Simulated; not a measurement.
# Mg2Dy4B4, PBE: a self-consistent calculation at fixed positions

Program: an electronic-structure code (development build), plane waves with its own PAW datasets. The cell is a known structure type with other elements put in, at an estimated volume. It was generated, and needn't be a real material.

## Input

Lengths are in Å, energies in eV and positions fractional. Keys for the starting density, mixing and convergence are left out.

```yaml
crystal:
  lattice:
    - [6.75759, 0.0, 0.0]
    - [0.0, 6.75759, 0.0]
    - [0.0, 0.0, 3.967084]
  atoms:
    - { symbol: Mg, position: [0.0, 0.0, 0.0] }
    - { symbol: Mg, position: [0.5, 0.5, 0.0] }
    - { symbol: Dy, position: [0.1782, 0.6782, 0.5] }
    - { symbol: Dy, position: [0.3218, 0.1782, 0.5] }
    - { symbol: Dy, position: [0.8218, 0.3218, 0.5] }
    - { symbol: Dy, position: [0.6782, 0.8218, 0.5] }
    - { symbol: B, position: [0.38163, 0.88163, 0.0] }
    - { symbol: B, position: [0.11837, 0.38163, 0.0] }
    - { symbol: B, position: [0.61837, 0.11837, 0.0] }
    - { symbol: B, position: [0.88163, 0.61837, 0.0] }
kpoints:
  mp_grid: { grid: [3, 3, 5], shift: [0.0, 0.0, 0.0] }
magnetization:
  spin_polarized: false
scf:
  occupations: { method: gaussian, width: 0.0247 }
  lower_state_search: "off"
hamiltonian:
  pseudopotentials: { kind: paw }
  xc: pbe
basis:
  ecutwfc: 420
```

## Result

- Free energy: -46875.9588 eV per cell, -4687.5959 eV per atom (its zero depends on the PAW datasets)
- Energy extrapolated to zero smearing: -46875.9312 eV per cell
- Valence electrons: 112
- k-points at the start of the run: 9
- Spin: not polarised

Electrons near each atom are the smooth valence density's integral over a sphere (radii in Å: Mg 1.40, Dy 1.40, B 1.15). The spheres may overlap, only waves up to 11 Å⁻¹ are summed, and the values aren't ionic charges.

| Atom | Electrons |
|---|---|
| Mg 1 | 9.05 |
| Mg 2 | 9.05 |
| Dy 3 | 17.93 |
| Dy 4 | 17.93 |
| Dy 5 | 17.93 |
| Dy 6 | 17.93 |
| B 7 | 2.45 |
| B 8 | 2.45 |
| B 9 | 2.45 |
| B 10 | 2.45 |

Long-wave Fourier components of the smooth valence density, as its integral over the cell times exp(-iG·r), in electrons:

| h k l | d, Å | Re | Im |
|---|---|---|---|
| 1 1 0 | 4.778 | -0.35 | 0.00 |
| 1 -1 0 | 4.778 | -0.35 | 0.00 |
| 0 0 1 | 3.967 | -36.1 | 0.00 |
| 0 2 0 | 3.379 | -18.5 | 0.00 |
| 2 0 0 | 3.379 | -18.5 | 0.00 |
| 1 1 1 | 3.052 | 21.1 | 0.00 |
| 1 1 -1 | 3.052 | 21.1 | 0.00 |
| 1 -1 1 | 3.052 | 21.1 | 0.00 |
| 1 -1 -1 | 3.052 | 21.1 | 0.00 |
| 1 2 0 | 3.022 | -32.0 | 0.00 |
| 1 -2 0 | 3.022 | 32.0 | 0.00 |
| 2 1 0 | 3.022 | 32.0 | 0.00 |
| 2 -1 0 | 3.022 | -32.0 | 0.00 |
| 0 2 1 | 2.572 | 41.2 | 0.00 |

A later search on this cell and these settings reached a state 1.2 meV per atom lower, so the state above isn't the ground state.
